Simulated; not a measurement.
# K12F11, PBE: a self-consistent calculation at fixed positions

Program: an electronic-structure code (development build), plane waves with its own PAW datasets. The cell is a crystal's, with a point defect. It was generated, and needn't be a real material.

## Input

Lengths are in Å, energies in eV and positions fractional. Keys for the starting density, mixing and convergence are left out.

```yaml
crystal:
  lattice:
    - [0.0, 5.37605219, 5.37605219]
    - [5.37605219, 0.0, 5.37605219]
    - [8.06407829, 8.06407829, 0.0]
  atoms:
    - { symbol: K, position: [0.0, 0.0, 0.0] }
    - { symbol: K, position: [0.0, 0.0, 0.333333333] }
    - { symbol: K, position: [0.0, 0.0, 0.666666667], spin: 0.1667 }
    - { symbol: K, position: [0.0, 0.5, 0.0], spin: 0.1667 }
    - { symbol: K, position: [0.0, 0.5, 0.333333333] }
    - { symbol: K, position: [0.0, 0.5, 0.666666667], spin: 0.1667 }
    - { symbol: K, position: [0.5, 0.0, 0.0], spin: 0.1667 }
    - { symbol: K, position: [0.5, 0.0, 0.333333333] }
    - { symbol: K, position: [0.5, 0.0, 0.666666667], spin: 0.1667 }
    - { symbol: K, position: [0.5, 0.5, 0.0], spin: 0.1667 }
    - { symbol: K, position: [0.5, 0.5, 0.333333333] }
    - { symbol: K, position: [0.5, 0.5, 0.666666667] }
    - { symbol: F, position: [0.25, 0.25, 0.166666667] }
    - { symbol: F, position: [0.25, 0.25, 0.5] }
    - { symbol: F, position: [0.25, 0.25, 0.833333333] }
    - { symbol: F, position: [0.25, 0.75, 0.166666667] }
    - { symbol: F, position: [0.25, 0.75, 0.5] }
    - { symbol: F, position: [0.25, 0.75, 0.833333333] }
    - { symbol: F, position: [0.75, 0.25, 0.166666667] }
    - { symbol: F, position: [0.75, 0.25, 0.5] }
    - { symbol: F, position: [0.75, 0.25, 0.833333333] }
    - { symbol: F, position: [0.75, 0.75, 0.166666667] }
    - { symbol: F, position: [0.75, 0.75, 0.5] }
kpoints:
  mp_grid: { grid: [3, 3, 2], shift: [0.5, 0.5, 0.0] }
magnetization:
  spin_polarized: true
scf:
  occupations: { method: fermi_dirac, width: 0.0672 }
hamiltonian:
  pseudopotentials: { kind: paw }
  xc: pbe
basis:
  ecutwfc: 420
```

## Result

- Free energy: -27373.6844 eV per cell, -1190.1602 eV per atom (its zero depends on the PAW datasets)
- Energy extrapolated to zero smearing: -27373.6808 eV per cell
- Valence electrons: 185
- k-points at the start of the run: 8
- Spin: collinear
- Total spin moment of the cell: about 1.0 μB

Electrons near each atom are the smooth valence density's integral over a sphere (radii in Å: K 1.40, F 0.96). The spheres may overlap, only waves up to 11 Å⁻¹ are summed, and the values aren't ionic charges. The spin moments are the program's own, from other spheres that don't overlap.

| Atom | Electrons | Spin moment, μB |
|---|---|---|
| K 1 | 7.87 | 0.00 |
| K 2 | 7.87 | 0.00 |
| K 3 | 7.87 | 0.02 |
| K 4 | 7.87 | 0.02 |
| K 5 | 7.87 | 0.00 |
| K 6 | 7.87 | 0.02 |
| K 7 | 7.87 | 0.02 |
| K 8 | 7.87 | 0.00 |
| K 9 | 7.87 | 0.02 |
| K 10 | 7.87 | 0.02 |
| K 11 | 7.87 | 0.00 |
| K 12 | 7.87 | 0.00 |
| F 13 | 6.69 | 0.00 |
| F 14 | 6.69 | 0.00 |
| F 15 | 6.68 | 0.01 |
| F 16 | 6.69 | 0.00 |
| F 17 | 6.69 | 0.00 |
| F 18 | 6.68 | 0.01 |
| F 19 | 6.69 | 0.00 |
| F 20 | 6.69 | 0.00 |
| F 21 | 6.68 | 0.01 |
| F 22 | 6.69 | 0.00 |
| F 23 | 6.69 | 0.00 |

Long-wave Fourier components of the smooth valence density, as its integral over the cell times exp(-iG·r), in electrons:

| h k l | d, Å | Re | Im |
|---|---|---|---|
| 0 0 1 | 9.312 | -3.43 | -5.95 |
| 1 1 1 | 6.584 | 3.35 | 5.81 |
| 0 1 1 | 6.208 | 5.79 | -3.34 |
| 1 0 1 | 6.208 | 5.79 | -3.34 |
| 0 1 0 | 6.208 | 0.00 | -6.67 |
| 1 0 0 | 6.208 | 0.00 | -6.67 |
| 1 1 2 | 5.376 | -3.27 | 5.67 |
| 1 1 0 | 5.376 | 6.57 | 0.00 |
| 0 0 2 | 4.656 | 3.19 | -5.52 |
| 0 1 2 | 4.517 | 5.52 | 3.19 |
| 1 0 2 | 4.517 | 5.52 | 3.19 |
| 0 1 -1 | 4.517 | -5.49 | -3.17 |
| 1 0 -1 | 4.517 | -5.49 | -3.17 |
| 1 1 3 | 3.801 | -6.05 | 0.00 |

This state isn't known to be the ground state.
